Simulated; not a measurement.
# GeMg2, a composed functional: a self-consistent calculation at fixed positions

Program: an electronic-structure code (development build), plane waves with its own PAW datasets. The cell is strained, with displaced atoms. It was generated, and needn't be a real material.

## Input

Lengths are in Å, energies in eV and positions fractional. Keys for the starting density, mixing and convergence are left out.

```yaml
crystal:
  lattice:
    - [-0.050049, 3.220623, 3.165863]
    - [3.223684, -0.048555, 3.164369]
    - [3.188605, 3.184051, -0.013477]
  atoms:
    - { symbol: Ge, position: [0.989908, 0.050703, 0.025331] }
    - { symbol: Mg, position: [0.214023, 0.298603, 0.232303] }
    - { symbol: Mg, position: [0.767348, 0.73678, 0.830927] }
kpoints:
  mp_grid: { grid: [3, 3, 3], shift: [0, 0, 0] }
magnetization:
  spin_polarized: false
scf:
  occupations: { method: fermi_dirac }
hamiltonian:
  pseudopotentials: { kind: paw }
  xc:
    exchange: pbe
    correlation: pbe
    exx: { coeff: 0.429, omega: 0.102 }
basis:
  ecutwfc: 420
```

## Result

The hybrid ran on the mesh above. Its free energy and density were then corrected to a 5×5×5 mesh, by adding the change that a PBE run showed between the two meshes.

- Free energy: -8145.8684 eV per cell, -2715.2895 eV per atom (its zero depends on the PAW datasets)
- Valence electrons: 34
- k-points at the start of the run: 14
- Spin: not polarised

Electrons near each atom are the smooth valence density's integral over a sphere (radii in Å: Ge 1.40, Mg 1.40). The spheres may overlap, only waves up to 11 Å⁻¹ are summed, and the values aren't ionic charges.

| Atom | Electrons |
|---|---|
| Ge 1 | 13.08 |
| Mg 2 | 8.94 |
| Mg 3 | 8.94 |

Long-wave Fourier components of the smooth valence density, as its integral over the cell times exp(-iG·r), in electrons:

| h k l | d, Å | Re | Im |
|---|---|---|---|
| 1 0 0 | 3.739 | 13.5 | 0.85 |
| 0 1 0 | 3.737 | 7.46 | -3.13 |
| 0 0 1 | 3.684 | 15.3 | -2.65 |
| 1 1 1 | 3.663 | 5.79 | -3.33 |
| 0 1 1 | 3.230 | -4.75 | -0.28 |
| 1 0 1 | 3.226 | -2.67 | 0.83 |
| 1 1 0 | 3.172 | -4.72 | -1.79 |
| 1 -1 0 | 2.313 | 19.0 | 4.99 |
| 1 0 -1 | 2.269 | 19.7 | 4.89 |
| 0 1 -1 | 2.266 | 18.6 | -0.32 |
| 1 2 1 | 2.258 | 17.3 | -9.60 |
| 2 1 1 | 2.257 | 18.3 | -4.86 |
| 1 1 2 | 2.253 | 15.8 | -8.74 |
| 1 -1 -1 | 1.960 | 5.49 | 3.45 |

This state isn't known to be the ground state.
